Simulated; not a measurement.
# Cd2I4, PBE: a self-consistent calculation at fixed positions

Program: an electronic-structure code (development build), plane waves with its own PAW datasets. The cell is a known structure type with other elements put in, then strained and with its atoms displaced. It was generated, and needn't be a real material.

## Input

Lengths are in Å, energies in eV and positions fractional. Keys for the starting density, mixing and convergence are left out.

```yaml
crystal:
  lattice:
    - [2.436203, 3.455771, -0.001791]
    - [2.551896, -3.534487, 0.033424]
    - [-0.085277, 0.06459, -13.883633]
  atoms:
    - { symbol: Cd, position: [0.158612, 0.84361, 0.500853] }
    - { symbol: Cd, position: [0.839357, 0.154588, 0.001896] }
    - { symbol: I, position: [0.900696, 0.094107, 0.631849] }
    - { symbol: I, position: [0.112131, 0.924718, 0.133402] }
    - { symbol: I, position: [0.562564, 0.454564, 0.876977] }
    - { symbol: I, position: [0.430383, 0.545416, 0.370865] }
kpoints:
  mp_grid: { grid: [5, 5, 2], shift: [0.0, 0.0, 0.0] }
magnetization:
  spin_polarized: false
scf:
  occupations: { method: fermi_dirac }
  lower_state_search: "off"
hamiltonian:
  pseudopotentials: { kind: paw }
  xc: pbe
basis:
  ecutwfc: 420
```

## Result

- Free energy: -46563.3836 eV per cell, -7760.5639 eV per atom (its zero depends on the PAW datasets)
- Energy extrapolated to zero smearing: -46563.3836 eV per cell
- Valence electrons: 108
- k-points at the start of the run: 26
- Spin: not polarised

Electrons near each atom are the smooth valence density's integral over a sphere (radii in Å: Cd 1.40, I 1.40). The spheres may overlap, only waves up to 11 Å⁻¹ are summed, and the values aren't ionic charges.

| Atom | Electrons |
|---|---|
| Cd 1 | 18.70 |
| Cd 2 | 18.69 |
| I 3 | 15.13 |
| I 4 | 15.13 |
| I 5 | 15.09 |
| I 6 | 15.09 |

Long-wave Fourier components of the smooth valence density, as its integral over the cell times exp(-iG·r), in electrons:

| h k l | d, Å | Re | Im |
|---|---|---|---|
| 0 0 1 | 13.882 | 0.33 | -0.69 |
| 0 0 2 | 6.941 | 33.1 | -0.54 |
| 0 0 3 | 4.627 | 0.83 | 1.08 |
| 0 1 0 | 4.122 | 15.2 | -1.18 |
| 1 0 0 | 3.998 | 13.7 | -1.18 |
| 0 1 -1 | 3.968 | -13.7 | -21.9 |
| 0 1 1 | 3.935 | 14.1 | -22.6 |
| 1 0 -1 | 3.846 | 16.7 | 22.2 |
| 1 0 1 | 3.837 | -18.8 | 23.2 |
| 0 1 -2 | 3.569 | 16.3 | 42.1 |
| 0 1 2 | 3.520 | 13.5 | -42.0 |
| 1 -1 0 | 3.494 | 14.2 | 0.54 |
| 1 0 -2 | 3.471 | 14.3 | 39.4 |
| 0 0 4 | 3.471 | -15.7 | 2.69 |

This state isn't known to be the ground state.
